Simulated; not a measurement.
# Sc2Au2Yb2, a composed functional: a self-consistent calculation at fixed positions

Program: an electronic-structure code (development build), plane waves with its own PAW datasets. The cell is a known structure type with other elements put in, then strained and with its atoms displaced. It was generated, and needn't be a real material.

## Input

Lengths are in Å, energies in eV and positions fractional. Keys for the starting density, mixing and convergence are left out.

```yaml
crystal:
  lattice:
    - [-2.319644, 3.57259, 3.948706]
    - [4.604859, -0.015566, -0.005555]
    - [2.294781, 3.588611, -3.978002]
  atoms:
    - { symbol: Sc, position: [0.652907, 0.355772, 0.957997] }
    - { symbol: Sc, position: [0.022465, 0.331424, 0.328646] }
    - { symbol: Au, position: [0.225068, 0.014275, 0.214598] }
    - { symbol: Au, position: [0.791695, 0.010607, 0.77208] }
    - { symbol: Yb, position: [0.644885, 0.630224, 0.358462] }
    - { symbol: Yb, position: [0.214716, 0.717888, 0.779547] }
kpoints:
  mp_grid: { grid: [4, 5, 4], shift: [0.5, 0.5, 0.0] }
magnetization:
  spin_polarized: false
scf:
  occupations: { method: fermi_dirac }
  lower_state_search: standard
hamiltonian:
  pseudopotentials: { kind: paw }
  xc: { exchange: r2scan, correlation: pbe }
basis:
  ecutwfc: 500
```

## Result

- Free energy: -58212.6280 eV per cell, -9702.1047 eV per atom (its zero depends on the PAW datasets)
- Energy extrapolated to zero smearing: -58212.4839 eV per cell
- Valence electrons: 108
- k-points at the start of the run: 40
- Spin: not polarised

Electrons near each atom are the smooth valence density's integral over a sphere (radii in Å: Sc 1.40, Au 1.40, Yb 1.40). The spheres may overlap, only waves up to 11 Å⁻¹ are summed, and the values aren't ionic charges.

| Atom | Electrons |
|---|---|
| Sc 1 | 9.81 |
| Sc 2 | 9.81 |
| Au 3 | 18.03 |
| Au 4 | 18.03 |
| Yb 5 | 22.09 |
| Yb 6 | 22.04 |

Long-wave Fourier components of the smooth valence density, as its integral over the cell times exp(-iG·r), in electrons:

| h k l | d, Å | Re | Im |
|---|---|---|---|
| 0 0 1 | 5.333 | 0.91 | -1.03 |
| 1 0 0 | 5.291 | 2.23 | 1.87 |
| 1 -1 -1 | 3.985 | 5.20 | 21.3 |
| 0 1 0 | 3.977 | 3.34 | 17.2 |
| 1 0 -1 | 3.961 | 1.59 | -14.0 |
| 1 -1 0 | 3.885 | 1.09 | -2.12 |
| 0 1 1 | 3.861 | -2.42 | 0.28 |
| 1 0 1 | 3.580 | 1.25 | -0.62 |
| 0 1 -1 | 2.777 | 17.6 | -13.7 |
| 1 -1 -2 | 2.774 | 14.3 | -14.3 |
| 2 -1 -1 | 2.770 | 16.1 | -12.3 |
| 1 1 0 | 2.756 | 18.2 | -14.5 |
| 1 -1 1 | 2.674 | -26.9 | -33.6 |
| 0 0 2 | 2.667 | -35.0 | 26.4 |

This state isn't known to be the ground state.
